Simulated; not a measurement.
# Re2CuO3, PBE: a self-consistent calculation at fixed positions

Program: an electronic-structure code (development build), plane waves with its own PAW datasets. The cell is a known structure type with other elements put in, at an estimated volume. It was generated, and needn't be a real material.

## Input

Lengths are in Å, energies in eV and positions fractional. Keys for the starting density, mixing and convergence are left out.

```yaml
crystal:
  lattice:
    - [0.0, 0.0, 2.980147]
    - [0.0, -3.34529, 0.0]
    - [5.424979, 1.672645, -1.490074]
  atoms:
    - { symbol: Re, position: [0.3524, 0.8524, 0.7048] }
    - { symbol: Re, position: [0.6476, 0.1476, 0.2952] }
    - { symbol: Cu, position: [0.0, 0.5, 0.0] }
    - { symbol: O, position: [0.154, 0.654, 0.308] }
    - { symbol: O, position: [0.846, 0.346, 0.692] }
    - { symbol: O, position: [0.0, 0.0, 0.0] }
kpoints:
  mp_grid: { grid: [6, 6, 4], shift: [0.5, 0.5, 0.0] }
magnetization:
  spin_polarized: false
scf:
  occupations: { method: fermi_dirac }
  lower_state_search: "off"
hamiltonian:
  pseudopotentials: { kind: paw }
  xc: pbe
basis:
  ecutwfc: 420
```

## Result

- Free energy: -30047.7611 eV per cell, -5007.9602 eV per atom (its zero depends on the PAW datasets)
- Energy extrapolated to zero smearing: -30047.6462 eV per cell
- Valence electrons: 67
- k-points at the start of the run: 72
- Spin: not polarised

Electrons near each atom are the smooth valence density's integral over a sphere (radii in Å: Re 1.40, Cu 1.40, O 0.95). The spheres may overlap, only waves up to 11 Å⁻¹ are summed, and the values aren't ionic charges.

| Atom | Electrons |
|---|---|
| Re 1 | 13.83 |
| Re 2 | 13.83 |
| Cu 3 | 22.43 |
| O 4 | 5.90 |
| O 5 | 5.90 |
| O 6 | 6.09 |

Long-wave Fourier components of the smooth valence density, as its integral over the cell times exp(-iG·r), in electrons:

| h k l | d, Å | Re | Im |
|---|---|---|---|
| 0 0 1 | 5.425 | 11.9 | 0.00 |
| 0 1 0 | 3.197 | -5.05 | 0.00 |
| 0 1 -1 | 3.197 | -5.05 | 0.00 |
| 1 0 0 | 2.874 | 13.8 | 0.00 |
| 1 0 -1 | 2.874 | 13.8 | 0.00 |
| 0 0 2 | 2.712 | -0.44 | 0.00 |
| 0 1 1 | 2.456 | -14.2 | 0.00 |
| 0 1 -2 | 2.456 | -14.2 | 0.00 |
| 1 0 1 | 2.300 | 20.2 | 0.00 |
| 1 0 -2 | 2.300 | 20.2 | 0.00 |
| 1 1 -1 | 2.225 | -26.7 | 0.00 |
| 1 -1 0 | 2.225 | -26.7 | 0.00 |
| 1 1 -2 | 2.059 | -3.56 | 0.00 |
| 1 1 0 | 2.059 | -3.56 | 0.00 |

This state isn't known to be the ground state.
